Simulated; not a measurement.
# CZr, HSE06: a self-consistent calculation at fixed positions

Program: an electronic-structure code (development build), plane waves with its own PAW datasets. The cell is a known structure type with other elements put in, at an estimated volume. It was generated, and needn't be a real material.

## Input

Lengths are in Å, energies in eV and positions fractional. Keys for the starting density, mixing and convergence are left out.

```yaml
crystal:
  lattice:
    - [0.0, 2.149481, 2.149481]
    - [2.149481, 0.0, 2.149481]
    - [2.149481, 2.149481, 0.0]
  atoms:
    - { symbol: C, position: [0.5, 0.5, 0.5] }
    - { symbol: Zr, position: [0.0, 0.0, 0.0] }
kpoints:
  mp_grid: { grid: [4, 4, 4], shift: [0, 0, 0] }
magnetization:
  spin_polarized: false
scf:
  occupations: { method: gaussian, width: 0.0199 }
hamiltonian:
  pseudopotentials: { kind: paw }
  xc: hse06
basis:
  ecutwfc: 420
```

## Result

The hybrid ran on the mesh above. Its free energy and density were then corrected to a 7×7×7 mesh, by adding the change that a PBE run showed between the two meshes.

- Free energy: -4437.3726 eV per cell, -2218.6863 eV per atom (its zero depends on the PAW datasets)
- Valence electrons: 16
- k-points at the start of the run: 8
- Spin: not polarised

Electrons near each atom are the smooth valence density's integral over a sphere (radii in Å: C 1.06, Zr 1.40). The spheres may overlap, only waves up to 11 Å⁻¹ are summed, and the values aren't ionic charges.

| Atom | Electrons |
|---|---|
| C 1 | 4.29 |
| Zr 2 | 11.14 |

Long-wave Fourier components of the smooth valence density, as its integral over the cell times exp(-iG·r), in electrons:

| h k l | d, Å | Re | Im |
|---|---|---|---|
| 0 0 1 | 2.482 | 2.71 | 0.00 |
| 0 1 0 | 2.482 | 2.71 | 0.00 |
| 1 0 0 | 2.482 | 2.71 | 0.00 |
| 1 1 1 | 2.482 | 2.71 | 0.00 |
| 0 1 1 | 2.150 | 5.17 | 0.00 |
| 1 0 1 | 2.150 | 5.17 | 0.00 |
| 1 1 0 | 2.150 | 5.17 | 0.00 |
| 0 1 -1 | 1.520 | 1.97 | 0.00 |
| 1 0 -1 | 1.520 | 1.97 | 0.00 |
| 1 1 2 | 1.520 | 1.97 | 0.00 |
| 1 -1 0 | 1.520 | 1.97 | 0.00 |
| 1 2 1 | 1.520 | 1.97 | 0.00 |
| 2 1 1 | 1.520 | 1.97 | 0.00 |
| 0 1 2 | 1.296 | 0.51 | 0.00 |

This state isn't known to be the ground state.
